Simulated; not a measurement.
# Cu2Pr2O4, PBE: a self-consistent calculation at fixed positions

Program: an electronic-structure code (development build), plane waves with its own PAW datasets. The cell is a known structure type with other elements put in, at an estimated volume. It was generated, and needn't be a real material.

## Input

Lengths are in Å, energies in eV and positions fractional. Keys for the starting density, mixing and convergence are left out.

```yaml
crystal:
  lattice:
    - [3.464461, 0.0, 0.0]
    - [-1.732231, 3.000317, 0.0]
    - [0.0, 0.0, 12.270677]
  atoms:
    - { symbol: Cu, position: [0.3333, 0.6667, 0.25], spin: 1.0 }
    - { symbol: Cu, position: [0.6666, 0.3333, 0.75], spin: 1.0 }
    - { symbol: Pr, position: [0.0, 0.0, 0.5], spin: -2.0 }
    - { symbol: Pr, position: [0.0, 0.0, 0.0], spin: -2.0 }
    - { symbol: O, position: [0.3333, 0.6667, 0.08928] }
    - { symbol: O, position: [0.6666, 0.3333, 0.58928] }
    - { symbol: O, position: [0.3333, 0.6667, 0.41072] }
    - { symbol: O, position: [0.6667, 0.3334, 0.91072] }
kpoints:
  mp_grid: { grid: [6, 6, 2], shift: [0.0, 0.0, 0.5] }
magnetization:
  spin_polarized: true
scf:
  occupations: { method: fermi_dirac, width: 0.02 }
hamiltonian:
  pseudopotentials: { kind: paw }
  xc: pbe
basis:
  ecutwfc: 420
```

## Result

- Free energy: -29395.9051 eV per cell, -3674.4881 eV per atom (its zero depends on the PAW datasets)
- Energy extrapolated to zero smearing: -29395.8988 eV per cell
- Valence electrons: 88
- k-points at the start of the run: 36
- Spin: collinear
- Total spin moment of the cell: about -4.0 μB

Electrons near each atom are the smooth valence density's integral over a sphere (radii in Å: Cu 1.40, Pr 1.40, O 0.95). The spheres may overlap, only waves up to 11 Å⁻¹ are summed, and the values aren't ionic charges. The spin moments are the program's own, from other spheres that don't overlap.

| Atom | Electrons | Spin moment, μB |
|---|---|---|
| Cu 1 | 18.41 | -0.01 |
| Cu 2 | 18.41 | -0.01 |
| Pr 3 | 10.78 | -1.78 |
| Pr 4 | 10.78 | -1.78 |
| O 5 | 5.71 | 0.03 |
| O 6 | 5.71 | 0.03 |
| O 7 | 5.71 | 0.03 |
| O 8 | 5.71 | 0.03 |

Long-wave Fourier components of the smooth valence density, as the integral over the cell of the density times exp(-iG·r), in electrons:

| h k l | d, Å | Re | Im |
|---|---|---|---|
| 0 0 2 | 6.135 | -4.80 | 0.00 |
| 0 0 4 | 3.068 | 29.8 | 0.00 |
| 0 1 0 | 3.000 | -12.2 | 0.00 |
| 1 -1 0 | 3.000 | -12.2 | -0.01 |
| 1 0 0 | 3.000 | -12.2 | -0.01 |
| 0 1 1 | 2.914 | 33.0 | 0.00 |
| 0 1 -1 | 2.914 | -33.0 | 0.00 |
| 1 -1 1 | 2.914 | 33.0 | 0.01 |
| 1 -1 -1 | 2.914 | -33.0 | -0.01 |
| 1 0 1 | 2.914 | -33.0 | -0.01 |
| 1 0 -1 | 2.914 | 33.0 | 0.01 |
| 0 1 2 | 2.695 | 19.8 | 0.00 |
| 0 1 -2 | 2.695 | 19.8 | 0.00 |
| 1 -1 2 | 2.695 | 19.8 | 0.00 |

This state isn't known to be the ground state. An open f shell has many self-consistent states, and a run often ends in a higher one.
